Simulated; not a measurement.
# Ho2Fe4, PBE: a self-consistent calculation at fixed positions

Program: an electronic-structure code (development build), plane waves with its own PAW datasets. The cell is a known structure type with other elements put in, at an estimated volume. It was generated, and needn't be a real material.

## Input

Lengths are in Å, energies in eV and positions fractional. Keys for the starting density, mixing and convergence are left out.

```yaml
crystal:
  lattice:
    - [0.0, 3.63372071, 3.63372071]
    - [3.63372071, 0.0, 3.63372071]
    - [3.63372071, 3.63372071, 0.0]
  atoms:
    - { symbol: Ho, position: [0.0, 0.0, 0.0], spin: 4.0 }
    - { symbol: Ho, position: [0.25, 0.25, 0.25], spin: 4.0 }
    - { symbol: Fe, position: [0.625, 0.625, 0.625], spin: 4.0 }
    - { symbol: Fe, position: [0.125, 0.625, 0.625], spin: 4.0 }
    - { symbol: Fe, position: [0.625, 0.625, 0.125], spin: 4.0 }
    - { symbol: Fe, position: [0.625, 0.125, 0.625], spin: 4.0 }
kpoints:
  mp_grid: { grid: [4, 4, 4], shift: [0.0, 0.0, 0.0] }
magnetization:
  spin_polarized: true
scf:
  occupations: { method: cold, width: 0.0936 }
hamiltonian:
  pseudopotentials: { kind: paw }
  xc: pbe
basis:
  ecutwfc: 420
```

## Result

- Free energy: -40560.5402 eV per cell, -6760.0900 eV per atom (its zero depends on the PAW datasets)
- Energy extrapolated to zero smearing: -40560.5408 eV per cell
- Valence electrons: 106
- k-points at the start of the run: 36 (the crystal's symmetry wasn't imposed)
- Spin: collinear
- Total spin moment of the cell: about 15.0 μB

Electrons near each atom are the smooth valence density's integral over a sphere (radii in Å: Ho 1.40, Fe 1.40). The spheres may overlap, only waves up to 11 Å⁻¹ are summed, and the values aren't ionic charges. The spin moments are the program's own, from other spheres that don't overlap.

| Atom | Electrons | Spin moment, μB |
|---|---|---|
| Ho 1 | 19.06 | 3.55 |
| Ho 2 | 19.06 | 3.55 |
| Fe 3 | 15.75 | 2.09 |
| Fe 4 | 15.75 | 2.09 |
| Fe 5 | 15.75 | 2.09 |
| Fe 6 | 15.75 | 2.09 |

Long-wave Fourier components of the smooth valence density, as its integral over the cell times exp(-iG·r), in electrons:

| h k l | d, Å | Re | Im |
|---|---|---|---|
| 0 1 0 | 4.196 | -2.57 | 2.57 |
| 1 0 0 | 4.196 | -2.57 | 2.57 |
| 0 0 1 | 4.196 | -2.57 | 2.57 |
| 1 1 1 | 4.196 | -2.57 | -2.57 |
| 1 -1 0 | 2.569 | 23.9 | 0.00 |
| 0 1 -1 | 2.569 | 23.9 | 0.00 |
| 1 0 -1 | 2.569 | 23.9 | 0.00 |
| 1 2 1 | 2.569 | 23.9 | 0.00 |
| 2 1 1 | 2.569 | 23.9 | 0.00 |
| 1 1 2 | 2.569 | 23.9 | 0.00 |
| 0 2 1 | 2.191 | 23.2 | 23.2 |
| 1 1 -1 | 2.191 | 23.2 | -23.2 |
| 1 2 0 | 2.191 | 23.2 | 23.2 |
| 1 -1 1 | 2.191 | 23.2 | -23.2 |

This state isn't known to be the ground state. An open f shell has many self-consistent states, and a run often ends in a higher one.
